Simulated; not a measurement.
# MgN2Be2KNiF3, LDA: a self-consistent calculation at fixed positions

Program: an electronic-structure code (development build), plane waves with its own PAW datasets. The cell is a stack of two films. It was generated, and needn't be a real material.

## Input

Lengths are in Å, energies in eV and positions fractional. Keys for the starting density, mixing and convergence are left out.

```yaml
crystal:
  lattice:
    - [3.379197, 0.008797, 0.007088]
    - [0.011494, 4.385973, 0.00428]
    - [0.014997, 0.006931, 7.076467]
  atoms:
    - { symbol: Mg, position: [0.493549, 0.241143, 0.278543] }
    - { symbol: "N", position: [0.490378, 0.948406, 0.043455] }
    - { symbol: "N", position: [0.960842, 0.495163, 0.162389] }
    - { symbol: Be, position: [0.536712, 0.619376, 0.03057] }
    - { symbol: Be, position: [0.010727, 0.846054, 0.170259] }
    - { symbol: K, position: [0.143345, 0.918432, 0.542126] }
    - { symbol: Ni, position: [0.688112, 0.395737, 0.833776], spin: 1.6 }
    - { symbol: F, position: [0.704117, 0.424098, 0.546695] }
    - { symbol: F, position: [0.188118, 0.406656, 0.802639] }
    - { symbol: F, position: [0.688794, 0.915699, 0.830641] }
kpoints:
  mp_grid: { grid: [5, 4, 3], shift: [0.5, 0.5, 0.5] }
magnetization:
  spin_polarized: true
scf:
  occupations: { method: fermi_dirac }
hamiltonian:
  pseudopotentials: { kind: paw }
  xc: lda
basis:
  ecutwfc: 420
```

## Result

- Free energy: -12473.7215 eV per cell, -1247.3722 eV per atom (its zero depends on the PAW datasets)
- Valence electrons: 72
- Spin: collinear
- Total spin moment of the cell: about 0.3 μB

Electrons near each atom are the smooth valence density's integral over a sphere (radii in Å: Mg 1.40, N 1.02, Be 1.31, K 1.40, Ni 1.38, F 0.96). The spheres may overlap, only waves up to 11 Å⁻¹ are summed, and the values aren't ionic charges. The spin moments are the program's own, from other spheres that don't overlap.

| Atom | Electrons | Spin moment, μB |
|---|---|---|
| Mg 1 | 9.45 | 0.00 |
| N 2 | 4.96 | 0.01 |
| N 3 | 4.90 | 0.02 |
| Be 4 | 4.39 | 0.00 |
| Be 5 | 3.05 | 0.00 |
| K 6 | 7.94 | 0.00 |
| Ni 7 | 19.10 | 0.21 |
| F 8 | 6.69 | 0.01 |
| F 9 | 6.90 | 0.01 |
| F 10 | 6.71 | 0.01 |

Long-wave Fourier components of the smooth valence density, as its integral over the cell times exp(-iG·r), in electrons:

| h k l | d, Å | Re | Im |
|---|---|---|---|
| 0 0 1 | 7.076 | 7.72 | 14.8 |
| 0 1 0 | 4.386 | -12.1 | -14.7 |
| 0 1 1 | 3.731 | -2.19 | -9.78 |
| 0 1 -1 | 3.725 | -5.54 | 7.94 |
| 0 0 2 | 3.538 | -10.4 | 11.0 |
| 1 0 0 | 3.379 | -11.0 | 14.9 |
| 1 0 1 | 3.054 | -15.7 | 7.10 |
| 1 0 -1 | 3.044 | 5.54 | 5.64 |
| 0 1 2 | 2.756 | 18.3 | 6.01 |
| 0 1 -2 | 2.751 | -0.61 | 18.2 |
| 1 1 0 | 2.684 | 4.57 | -1.44 |
| 1 -1 0 | 2.670 | -7.40 | -18.7 |
| 1 1 1 | 2.513 | -1.15 | 8.94 |
| 1 1 -1 | 2.506 | -15.5 | -6.42 |

This state isn't known to be the ground state.
